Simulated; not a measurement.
# H3, PBE: a self-consistent calculation at fixed positions

Program: an electronic-structure code (development build), plane waves with its own PAW datasets. The cell is a known structure type with other elements put in, at an estimated volume, with no exact symmetry. It was generated, and needn't be a real material.

## Input

Lengths are in Å, energies in eV and positions fractional. Keys for the starting density, mixing and convergence are left out.

```yaml
crystal:
  lattice:
    - [2.60460322, -0.04526473, 0.02201277]
    - [-1.34150152, 2.40283347, 0.02227499]
    - [0.02927882, 0.05111341, 3.62619919]
  atoms:
    - { symbol: H, position: [0.232032, 0.009935, 0.309841] }
    - { symbol: H, position: [0.977203, 0.217359, 0.67923] }
    - { symbol: H, position: [0.714061, 0.733784, 0.008089] }
kpoints:
  mp_grid: { grid: [8, 7, 5], shift: [0.0, 0.5, 0.0] }
magnetization:
  spin_polarized: false
scf:
  occupations: { method: methfessel_paxton, width: 0.2363 }
  lower_state_search: "off"
hamiltonian:
  pseudopotentials: { kind: paw }
  xc: pbe
basis:
  ecutwfc: 420
```

## Result

- Free energy: -43.2407 eV per cell, -14.4136 eV per atom (its zero depends on the PAW datasets)
- Energy extrapolated to zero smearing: -43.2410 eV per cell
- Valence electrons: 3
- k-points at the start of the run: 141
- Spin: not polarised

Electrons near each atom are the smooth valence density's integral over a sphere (radii in Å: H 0.66). The spheres may overlap, only waves up to 11 Å⁻¹ are summed, and the values aren't ionic charges.

| Atom | Electrons |
|---|---|
| H 1 | 0.43 |
| H 2 | 0.44 |
| H 3 | 0.44 |

Long-wave Fourier components of the smooth valence density, as its integral over the cell times exp(-iG·r), in electrons:

| h k l | d, Å | Re | Im |
|---|---|---|---|
| 0 0 1 | 3.625 | 0.13 | -0.05 |
| 0 1 0 | 2.378 | 0.55 | -0.01 |
| 1 -1 0 | 2.317 | 0.57 | 0.06 |
| 1 0 0 | 2.251 | 0.42 | 0.07 |
| 0 1 1 | 2.015 | 0.12 | 0.26 |
| 0 1 -1 | 1.963 | -0.40 | 0.62 |
| 1 -1 1 | 1.954 | -0.30 | -0.03 |
| 1 -1 -1 | 1.951 | 0.78 | 0.06 |
| 1 0 1 | 1.937 | -0.47 | 0.58 |
| 1 0 -1 | 1.889 | 0.11 | 0.16 |
| 0 0 2 | 1.812 | -0.09 | -0.05 |
| 0 1 2 | 1.462 | -0.23 | 0.33 |
| 1 0 2 | 1.432 | -0.01 | 0.13 |
| 1 -1 2 | 1.429 | 0.32 | 0.02 |

This state isn't known to be the ground state.
